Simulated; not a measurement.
# Ag4Cd4, a composed functional: a self-consistent calculation at fixed positions

Program: an electronic-structure code (development build), plane waves with its own PAW datasets. The cell is strained, with displaced atoms. It was generated, and needn't be a real material.

## Input

Lengths are in Å, energies in eV and positions fractional. Keys for the starting density, mixing and convergence are left out.

```yaml
crystal:
  lattice:
    - [6.663582, 3.313683, -0.051126]
    - [-0.060261, 6.747889, -0.00729]
    - [-0.02374, -0.003645, 3.360253]
  atoms:
    - { symbol: Ag, position: [0.987614, 0.010779, 0.993045] }
    - { symbol: Ag, position: [0.985877, 0.503946, 0.999891] }
    - { symbol: Ag, position: [0.506871, 0.260265, 0.988336] }
    - { symbol: Ag, position: [0.49992, 0.750837, 0.00731] }
    - { symbol: Cd, position: [0.249514, 0.128091, 0.498831] }
    - { symbol: Cd, position: [0.249891, 0.623537, 0.515053] }
    - { symbol: Cd, position: [0.749257, 0.374944, 0.499987] }
    - { symbol: Cd, position: [0.759022, 0.859583, 0.49603] }
kpoints:
  mp_grid: { grid: [3, 3, 5], shift: [0.0, 0.0, 0.0] }
magnetization:
  spin_polarized: false
scf:
  occupations: { method: fermi_dirac }
  lower_state_search: "off"
hamiltonian:
  pseudopotentials: { kind: paw }
  xc: { exchange: r2scan, correlation: pbe }
basis:
  ecutwfc: 500
```

## Result

- Free energy: -63486.3332 eV per cell, -7935.7916 eV per atom (its zero depends on the PAW datasets)
- Energy extrapolated to zero smearing: -63486.2869 eV per cell
- Valence electrons: 156
- k-points at the start of the run: 23
- Spin: not polarised

Electrons near each atom are the smooth valence density's integral over a sphere (radii in Å: Ag 1.40, Cd 1.40). The spheres may overlap, only waves up to 11 Å⁻¹ are summed, and the values aren't ionic charges.

| Atom | Electrons |
|---|---|
| Ag 1 | 18.09 |
| Ag 2 | 18.11 |
| Ag 3 | 18.08 |
| Ag 4 | 18.09 |
| Cd 5 | 18.73 |
| Cd 6 | 18.74 |
| Cd 7 | 18.81 |
| Cd 8 | 18.78 |

Long-wave Fourier components of the smooth valence density, as its integral over the cell times exp(-iG·r), in electrons:

| h k l | d, Å | Re | Im |
|---|---|---|---|
| 1 0 0 | 6.692 | 0.91 | 3.60 |
| 0 1 0 | 6.069 | -2.68 | 0.10 |
| 1 1 0 | 5.982 | 1.02 | -1.13 |
| 1 -1 0 | 3.753 | 2.08 | -1.03 |
| 2 1 0 | 3.691 | -2.01 | -0.22 |
| 1 2 0 | 3.373 | -3.29 | -4.56 |
| 0 0 1 | 3.360 | -3.19 | 1.88 |
| 2 0 0 | 3.346 | -3.54 | 4.75 |
| 0 2 0 | 3.034 | -2.93 | -0.82 |
| 1 0 -1 | 3.020 | -2.23 | 2.42 |
| 2 2 0 | 2.991 | 1.58 | 4.73 |
| 1 0 1 | 2.986 | 0.63 | 2.80 |
| 0 1 1 | 2.945 | 1.24 | -1.74 |
| 1 1 -1 | 2.940 | 4.13 | -2.46 |

This state isn't known to be the ground state.
